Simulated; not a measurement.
# RbZn4As3H, PBE: a self-consistent calculation at fixed positions

Program: an electronic-structure code (development build), plane waves with its own PAW datasets. The cell is a crystal's, with a point defect. It was generated, and needn't be a real material.

## Input

Lengths are in Å, energies in eV and positions fractional. Keys for the starting density, mixing and convergence are left out.

```yaml
crystal:
  lattice:
    - [4.19784, -0.020168, 0.083051]
    - [-0.020168, 4.269963, 0.033193]
    - [0.206005, 0.082335, 10.103313]
  atoms:
    - { symbol: Rb, position: [0.997665, 0.993256, 0.503713] }
    - { symbol: Zn, position: [0.990383, 0.509267, 0.159187] }
    - { symbol: Zn, position: [0.505466, 0.99066, 0.162627] }
    - { symbol: Zn, position: [0.004082, 0.475308, 0.837069] }
    - { symbol: Zn, position: [0.498931, 0.997443, 0.846715] }
    - { symbol: As, position: [0.485751, 0.498819, 0.27843] }
    - { symbol: As, position: [0.485148, 0.519678, 0.708465] }
    - { symbol: As, position: [0.990641, 0.019971, 0.000286] }
    - { symbol: H, position: [0.61174, 0.418638, 0.93989] }
kpoints:
  mp_grid: { grid: [4, 4, 2], shift: [0.0, 0.5, 0.0] }
magnetization:
  spin_polarized: false
scf:
  occupations: { method: fermi_dirac }
  lower_state_search: "off"
hamiltonian:
  pseudopotentials: { kind: paw }
  xc: pbe
basis:
  ecutwfc: 420
```

## Result

- Free energy: -31127.7761 eV per cell, -3458.6418 eV per atom (its zero depends on the PAW datasets)
- Energy extrapolated to zero smearing: -31127.7241 eV per cell
- Valence electrons: 103
- k-points at the start of the run: 16
- Spin: not polarised

Electrons near each atom are the smooth valence density's integral over a sphere (radii in Å: Rb 1.40, Zn 1.40, As 1.40, H 0.66). The spheres may overlap, only waves up to 11 Å⁻¹ are summed, and the values aren't ionic charges.

| Atom | Electrons |
|---|---|
| Rb 1 | 7.46 |
| Zn 2 | 11.36 |
| Zn 3 | 11.34 |
| Zn 4 | 11.38 |
| Zn 5 | 11.31 |
| As 6 | 14.27 |
| As 7 | 14.17 |
| As 8 | 14.24 |
| H 9 | 0.56 |

Long-wave Fourier components of the smooth valence density, as its integral over the cell times exp(-iG·r), in electrons:

| h k l | d, Å | Re | Im |
|---|---|---|---|
| 0 0 1 | 10.096 | 25.6 | 0.03 |
| 0 0 2 | 5.048 | -20.6 | -1.40 |
| 0 1 0 | 4.269 | -7.03 | -0.46 |
| 1 0 0 | 4.195 | -6.99 | -0.30 |
| 0 1 1 | 3.955 | 11.7 | -2.65 |
| 1 0 1 | 3.930 | 11.3 | 2.44 |
| 0 1 -1 | 3.910 | 10.3 | -2.39 |
| 1 0 -1 | 3.820 | 9.52 | 1.29 |
| 0 0 3 | 3.365 | -15.6 | 3.45 |
| 1 0 2 | 3.292 | 34.0 | 2.91 |
| 0 1 2 | 3.286 | 37.4 | -0.78 |
| 0 1 -2 | 3.234 | 31.3 | -3.87 |
| 1 0 -2 | 3.164 | 32.0 | 2.14 |
| 1 -1 0 | 3.007 | 0.88 | 5.54 |

This state isn't known to be the ground state.
